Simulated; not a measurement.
# Cs2Al2F8, r2SCAN: a self-consistent calculation at fixed positions

Program: an electronic-structure code (development build), plane waves with its own PAW datasets. The cell is a known structure type with other elements put in, at an estimated volume. It was generated, and needn't be a real material.

## Input

Lengths are in Å, energies in eV and positions fractional. Keys for the starting density, mixing and convergence are left out.

```yaml
crystal:
  lattice:
    - [5.237549, 0.0, 0.0]
    - [0.0, 5.237549, 0.0]
    - [0.0, 0.0, 6.413716]
  atoms:
    - { symbol: Cs, position: [0.0, 0.5, 0.5] }
    - { symbol: Cs, position: [0.5, 0.0, 0.5] }
    - { symbol: Al, position: [0.0, 0.0, 0.0] }
    - { symbol: Al, position: [0.5, 0.5, 0.0] }
    - { symbol: F, position: [0.2801, 0.2199, 0.0] }
    - { symbol: F, position: [0.7801, 0.2801, 0.0] }
    - { symbol: F, position: [0.7199, 0.7801, 0.0] }
    - { symbol: F, position: [0.2199, 0.7199, 0.0] }
    - { symbol: F, position: [0.0, 0.0, 0.2771] }
    - { symbol: F, position: [0.5, 0.5, 0.7229] }
    - { symbol: F, position: [0.0, 0.0, 0.7229] }
    - { symbol: F, position: [0.5, 0.5, 0.2771] }
kpoints:
  mp_grid: { grid: [4, 4, 3], shift: [0.5, 0.5, 0.5] }
magnetization:
  spin_polarized: false
scf:
  occupations: { method: fermi_dirac, width: 0.0217 }
  lower_state_search: "off"
hamiltonian:
  pseudopotentials: { kind: paw }
  xc: r2scan
basis:
  ecutwfc: 500
```

## Result

- Free energy: -18951.1850 eV per cell, -1579.2654 eV per atom (its zero depends on the PAW datasets)
- Energy extrapolated to zero smearing: -18951.1850 eV per cell
- Valence electrons: 80
- k-points at the start of the run: 6
- Spin: not polarised

Electrons near each atom are the smooth valence density's integral over a sphere (radii in Å: Cs 1.40, Al 1.40, F 0.96). The spheres may overlap, only waves up to 11 Å⁻¹ are summed, and the values aren't ionic charges.

| Atom | Electrons |
|---|---|
| Cs 1 | 6.72 |
| Cs 2 | 6.72 |
| Al 3 | 4.23 |
| Al 4 | 4.23 |
| F 5 | 6.82 |
| F 6 | 6.82 |
| F 7 | 6.82 |
| F 8 | 6.82 |
| F 9 | 6.80 |
| F 10 | 6.80 |
| F 11 | 6.80 |
| F 12 | 6.80 |

Long-wave Fourier components of the smooth valence density, as the integral over the cell of the density times exp(-iG·r), in electrons:

| h k l | d, Å | Re | Im |
|---|---|---|---|
| 0 0 1 | 6.414 | 12.3 | 0.00 |
| 1 1 0 | 3.704 | 16.5 | 0.00 |
| 1 -1 0 | 3.704 | 16.5 | 0.00 |
| 1 1 1 | 3.207 | 3.03 | 0.00 |
| 1 1 -1 | 3.207 | 3.03 | 0.00 |
| 1 -1 1 | 3.207 | 3.03 | 0.00 |
| 1 -1 -1 | 3.207 | 3.03 | 0.00 |
| 0 0 2 | 3.207 | 8.82 | 0.00 |
| 0 2 0 | 2.619 | 6.14 | 0.00 |
| 2 0 0 | 2.619 | 6.14 | 0.00 |
| 0 2 1 | 2.425 | -24.3 | 0.00 |
| 0 2 -1 | 2.425 | -24.3 | 0.00 |
| 2 0 1 | 2.425 | -24.3 | 0.00 |
| 2 0 -1 | 2.425 | -24.3 | 0.00 |

This state isn't known to be the ground state.
